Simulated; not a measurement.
# Se4Al2Zn, a composed functional: a self-consistent calculation at fixed positions

Program: an electronic-structure code (development build), plane waves with its own PAW datasets. The cell is a known structure type with other elements put in, at an estimated volume. It was generated, and needn't be a real material.

## Input

Lengths are in Å, energies in eV and positions fractional. Keys for the starting density, mixing and convergence are left out.

```yaml
crystal:
  lattice:
    - [0.0, 5.589223, 0.0]
    - [5.589223, 0.0, 0.0]
    - [2.794612, 2.794612, -5.193397]
  atoms:
    - { symbol: Se, position: [0.405, 0.405, 0.73] }
    - { symbol: Se, position: [0.595, 0.135, 0.27] }
    - { symbol: Se, position: [0.865, 0.865, 0.73] }
    - { symbol: Se, position: [0.135, 0.595, 0.27] }
    - { symbol: Al, position: [0.75, 0.25, 0.5] }
    - { symbol: Al, position: [0.5, 0.5, 0.0] }
    - { symbol: Zn, position: [0.0, 0.0, 0.0] }
kpoints:
  mp_grid: { grid: [2, 2, 2], shift: [0, 0, 0] }
magnetization:
  spin_polarized: false
scf:
  occupations: { method: fermi_dirac }
hamiltonian:
  pseudopotentials: { kind: paw }
  xc:
    exchange: pbe
    correlation: pbe
    exx: [{ coeff: 0.348, omega: 0.89 }, { coeff: 0.076 }]
basis:
  ecutwfc: 420
```

## Result

The hybrid ran on the mesh above. Its free energy and density were then corrected to a 4×4×4 mesh, by adding the change that a PBE run showed between the two meshes.

- Free energy: -26283.6115 eV per cell, -3754.8016 eV per atom (its zero depends on the PAW datasets)
- Valence electrons: 82
- k-points at the start of the run: 4
- Spin: not polarised

Electrons near each atom are the smooth valence density's integral over a sphere (radii in Å: Se 1.40, Al 1.40, Zn 1.40). The spheres may overlap, only waves up to 11 Å⁻¹ are summed, and the values aren't ionic charges.

| Atom | Electrons |
|---|---|
| Se 1 | 15.25 |
| Se 2 | 15.25 |
| Se 3 | 15.25 |
| Se 4 | 15.25 |
| Al 5 | 2.56 |
| Al 6 | 2.59 |
| Zn 7 | 11.09 |

Long-wave Fourier components of the smooth valence density, as its integral over the cell times exp(-iG·r), in electrons:

| h k l | d, Å | Re | Im |
|---|---|---|---|
| 0 0 1 | 5.193 | 3.39 | 0.00 |
| 0 1 0 | 4.922 | 4.13 | -1.50 |
| 1 0 0 | 4.922 | 4.13 | 1.50 |
| 0 1 1 | 4.922 | 4.13 | 1.50 |
| 1 0 1 | 4.922 | 4.13 | -1.50 |
| 1 1 1 | 3.952 | 10.2 | 0.00 |
| 1 -1 0 | 3.952 | 10.2 | 0.00 |
| 1 1 0 | 3.145 | 9.68 | 44.1 |
| 1 1 2 | 3.145 | 9.68 | -44.1 |
| 1 -1 1 | 3.145 | 9.68 | 44.1 |
| 1 -1 -1 | 3.145 | 9.68 | -44.1 |
| 0 1 2 | 2.943 | 12.4 | -0.29 |
| 0 1 -1 | 2.943 | 12.4 | 0.29 |
| 1 0 2 | 2.943 | 12.4 | 0.29 |

This state isn't known to be the ground state.
